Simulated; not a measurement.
# Ga2Na2P4K4, PBE: a self-consistent calculation at fixed positions

Program: an electronic-structure code (development build), plane waves with its own PAW datasets. The cell matches entry 8104512 of the Crystallography Open Database, at 1.044 times its volume per atom.

## Input

Lengths are in Å, energies in eV and positions fractional. Keys for the starting density, mixing and convergence are left out.

```yaml
crystal:
  lattice:
    - [0.0, 0.0, 6.49351]
    - [6.708574, 0.0, 0.0]
    - [3.354287, 7.349707, -3.246755]
  atoms:
    - { symbol: Ga, position: [0.75, 0.5, 1.0] }
    - { symbol: Ga, position: [0.25, 0.5, 0.0] }
    - { symbol: Na, position: [0.25, 0.0, 0.0] }
    - { symbol: Na, position: [0.75, 0.0, 0.0] }
    - { symbol: P, position: [0.59198, 0.60648, 0.18396] }
    - { symbol: P, position: [0.40802, 0.39352, 0.81604] }
    - { symbol: P, position: [0.90802, 0.79044, 0.81604] }
    - { symbol: P, position: [0.09198, 0.20956, 0.18396] }
    - { symbol: K, position: [0.82476, 0.41737, 0.64952] }
    - { symbol: K, position: [0.17524, 0.58263, 0.35048] }
    - { symbol: K, position: [0.67524, 0.06689, 0.35048] }
    - { symbol: K, position: [0.32476, 0.93311, 0.64952] }
kpoints:
  mp_grid: { grid: [3, 3, 3], shift: [0.0, 0.0, 0.0] }
magnetization:
  spin_polarized: false
scf:
  occupations: { method: fermi_dirac }
  lower_state_search: "off"
hamiltonian:
  pseudopotentials: { kind: paw }
  xc: pbe
basis:
  ecutwfc: 420
```

## Result

- Free energy: -19718.4196 eV per cell, -1643.2016 eV per atom (its zero depends on the PAW datasets)
- Energy extrapolated to zero smearing: -19718.4190 eV per cell
- Valence electrons: 100
- k-points at the start of the run: 8
- Spin: not polarised

Electrons near each atom are the smooth valence density's integral over a sphere (radii in Å: Ga 1.40, Na 1.40, P 1.39, K 1.40). The spheres may overlap, only waves up to 11 Å⁻¹ are summed, and the values aren't ionic charges.

| Atom | Electrons |
|---|---|
| Ga 1 | 12.04 |
| Ga 2 | 12.04 |
| Na 3 | 8.34 |
| Na 4 | 8.34 |
| P 5 | 4.43 |
| P 6 | 4.43 |
| P 7 | 4.43 |
| P 8 | 4.43 |
| K 9 | 7.83 |
| K 10 | 7.83 |
| K 11 | 7.83 |
| K 12 | 7.83 |

Long-wave Fourier components of the smooth valence density, as its integral over the cell times exp(-iG·r), in electrons:

| h k l | d, Å | Re | Im |
|---|---|---|---|
| 0 0 1 | 7.350 | 29.4 | 0.00 |
| 0 1 0 | 6.103 | -10.8 | 0.00 |
| 0 1 1 | 6.103 | -10.8 | 0.00 |
| 0 1 2 | 3.957 | -6.14 | 0.00 |
| 0 1 -1 | 3.957 | -6.14 | 0.00 |
| 1 1 1 | 3.939 | 9.59 | 0.00 |
| 1 1 -1 | 3.939 | -9.59 | 0.00 |
| 1 -1 0 | 3.939 | -9.59 | 0.00 |
| 1 -1 -2 | 3.939 | 9.59 | 0.00 |
| 0 0 2 | 3.675 | 19.8 | 0.00 |
| 0 2 1 | 3.354 | 3.71 | 0.00 |
| 2 0 -1 | 3.247 | -2.06 | 0.00 |
| 0 2 0 | 3.051 | 41.2 | 0.00 |
| 0 2 2 | 3.051 | 41.2 | 0.00 |

This state isn't known to be the ground state.
